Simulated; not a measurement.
# Hf2O6, r2SCAN: a self-consistent calculation at fixed positions

Program: an electronic-structure code (development build), plane waves with its own PAW datasets. The cell is disordered. It was generated, and needn't be a real material.

## Input

Lengths are in Å, energies in eV and positions fractional. Keys for the starting density, mixing and convergence are left out.

```yaml
crystal:
  lattice:
    - [4.78451, -0.725351, -0.163533]
    - [0.49968, 5.384889, 0.165751]
    - [0.787137, -0.152603, 4.031383]
  atoms:
    - { symbol: Hf, position: [0.63427, 0.519117, 0.150721] }
    - { symbol: Hf, position: [0.168457, 0.219672, 0.763904] }
    - { symbol: O, position: [0.688378, 0.143929, 0.586205] }
    - { symbol: O, position: [0.414122, 0.72167, 0.688885] }
    - { symbol: O, position: [0.086865, 0.594075, 0.401513] }
    - { symbol: O, position: [0.800603, 0.834553, 0.672532] }
    - { symbol: O, position: [0.478263, 0.952386, 0.340852] }
    - { symbol: O, position: [0.086824, 0.924754, 0.292144] }
kpoints:
  mp_grid: { grid: [4, 4, 5], shift: [0.0, 0.0, 0.0] }
magnetization:
  spin_polarized: false
scf:
  occupations: { method: fermi_dirac }
  lower_state_search: "off"
hamiltonian:
  pseudopotentials: { kind: paw }
  xc: r2scan
basis:
  ecutwfc: 500
```

## Result

- Free energy: -34858.8828 eV per cell, -4357.3603 eV per atom (its zero depends on the PAW datasets)
- Energy extrapolated to zero smearing: -34858.7803 eV per cell
- Valence electrons: 88
- k-points at the start of the run: 42
- Spin: not polarised

Electrons near each atom are the smooth valence density's integral over a sphere (radii in Å: Hf 1.40, O 0.95). The spheres may overlap, only waves up to 11 Å⁻¹ are summed, and the values aren't ionic charges.

| Atom | Electrons |
|---|---|
| Hf 1 | 23.39 |
| Hf 2 | 23.39 |
| O 3 | 5.44 |
| O 4 | 5.39 |
| O 5 | 5.40 |
| O 6 | 5.36 |
| O 7 | 5.36 |
| O 8 | 5.37 |

Long-wave Fourier components of the smooth valence density, as its integral over the cell times exp(-iG·r), in electrons:

| h k l | d, Å | Re | Im |
|---|---|---|---|
| 0 1 0 | 5.400 | -7.23 | -6.28 |
| 1 0 0 | 4.769 | -4.78 | -1.72 |
| 0 0 1 | 4.055 | -3.16 | 3.39 |
| 1 -1 0 | 3.689 | 23.9 | -3.26 |
| 1 1 0 | 3.470 | -2.78 | -21.3 |
| 1 0 1 | 3.372 | 13.0 | 18.0 |
| 0 1 1 | 3.275 | 4.69 | 11.4 |
| 0 1 -1 | 3.211 | -31.6 | -19.1 |
| 1 -1 1 | 2.894 | -6.36 | 1.45 |
| 1 0 -1 | 2.868 | -22.6 | -7.75 |
| 1 1 1 | 2.827 | 3.59 | -33.0 |
| 0 2 0 | 2.700 | 1.21 | -9.97 |
| 1 -1 -1 | 2.589 | 35.3 | -16.4 |
| 1 1 -1 | 2.481 | 6.34 | 4.24 |

This state isn't known to be the ground state.
